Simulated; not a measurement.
# Co4As8, r2SCAN: a self-consistent calculation at fixed positions

Program: an electronic-structure code (development build), plane waves with its own PAW datasets. The cell is disordered. It was generated, and needn't be a real material.

## Input

Lengths are in Å, energies in eV and positions fractional. Keys for the starting density, mixing and convergence are left out.

```yaml
crystal:
  lattice:
    - [6.236021, 0.498542, -0.108125]
    - [0.36756, 5.472598, -0.210968]
    - [-0.371097, 0.258062, 6.16489]
  atoms:
    - { symbol: Co, position: [0.64994, 0.660166, 0.143994] }
    - { symbol: Co, position: [0.719329, 0.372205, 0.626948] }
    - { symbol: Co, position: [0.791754, 0.082543, 0.066368] }
    - { symbol: Co, position: [0.360255, 0.499385, 0.372407] }
    - { symbol: As, position: [0.902634, 0.882191, 0.45512] }
    - { symbol: As, position: [0.304849, 0.669264, 0.747067] }
    - { symbol: As, position: [0.421784, 0.024399, 0.344753] }
    - { symbol: As, position: [0.393348, 0.287494, 0.994179] }
    - { symbol: As, position: [0.094115, 0.115927, 0.759685] }
    - { symbol: As, position: [0.164434, 0.822103, 0.095719] }
    - { symbol: As, position: [0.598685, 0.943595, 0.721315] }
    - { symbol: As, position: [0.985904, 0.361791, 0.31744] }
kpoints:
  mp_grid: { grid: [3, 4, 3], shift: [0.0, 0.5, 0.5] }
magnetization:
  spin_polarized: false
scf:
  occupations: { method: fermi_dirac }
  lower_state_search: "off"
hamiltonian:
  pseudopotentials: { kind: paw }
  xc: r2scan
basis:
  ecutwfc: 500
```

## Result

- Free energy: -59433.9297 eV per cell, -4952.8275 eV per atom (its zero depends on the PAW datasets)
- Energy extrapolated to zero smearing: -59433.7156 eV per cell
- Valence electrons: 188
- k-points at the start of the run: 18
- Spin: not polarised

Electrons near each atom are the smooth valence density's integral over a sphere (radii in Å: Co 1.39, As 1.40). The spheres may overlap, only waves up to 11 Å⁻¹ are summed, and the values aren't ionic charges.

| Atom | Electrons |
|---|---|
| Co 1 | 16.28 |
| Co 2 | 16.25 |
| Co 3 | 16.54 |
| Co 4 | 16.57 |
| As 5 | 13.94 |
| As 6 | 14.17 |
| As 7 | 14.11 |
| As 8 | 14.13 |
| As 9 | 14.07 |
| As 10 | 14.17 |
| As 11 | 14.13 |
| As 12 | 13.99 |

Long-wave Fourier components of the smooth valence density, as the integral over the cell of the density times exp(-iG·r), in electrons:

| h k l | d, Å | Re | Im |
|---|---|---|---|
| 1 0 0 | 6.172 | -13.6 | 1.65 |
| 0 0 1 | 6.164 | -1.14 | -13.0 |
| 0 1 0 | 5.429 | 11.3 | -2.65 |
| 1 0 -1 | 4.534 | -4.35 | -0.94 |
| 1 1 0 | 4.411 | 20.9 | 3.50 |
| 1 0 1 | 4.208 | -3.21 | -5.88 |
| 0 1 1 | 4.095 | 18.3 | 11.2 |
| 0 1 -1 | 4.054 | 5.56 | -8.80 |
| 1 -1 0 | 3.808 | 5.48 | 16.4 |
| 1 1 -1 | 3.666 | -0.54 | -8.70 |
| 1 1 1 | 3.513 | 8.79 | 16.3 |
| 1 -1 -1 | 3.319 | 8.55 | 7.36 |
| 1 -1 1 | 3.165 | 6.70 | -9.10 |
| 2 0 0 | 3.086 | -13.3 | 10.3 |

This state isn't known to be the ground state. Spin polarisation was switched off, and a magnetic state may lie much lower.
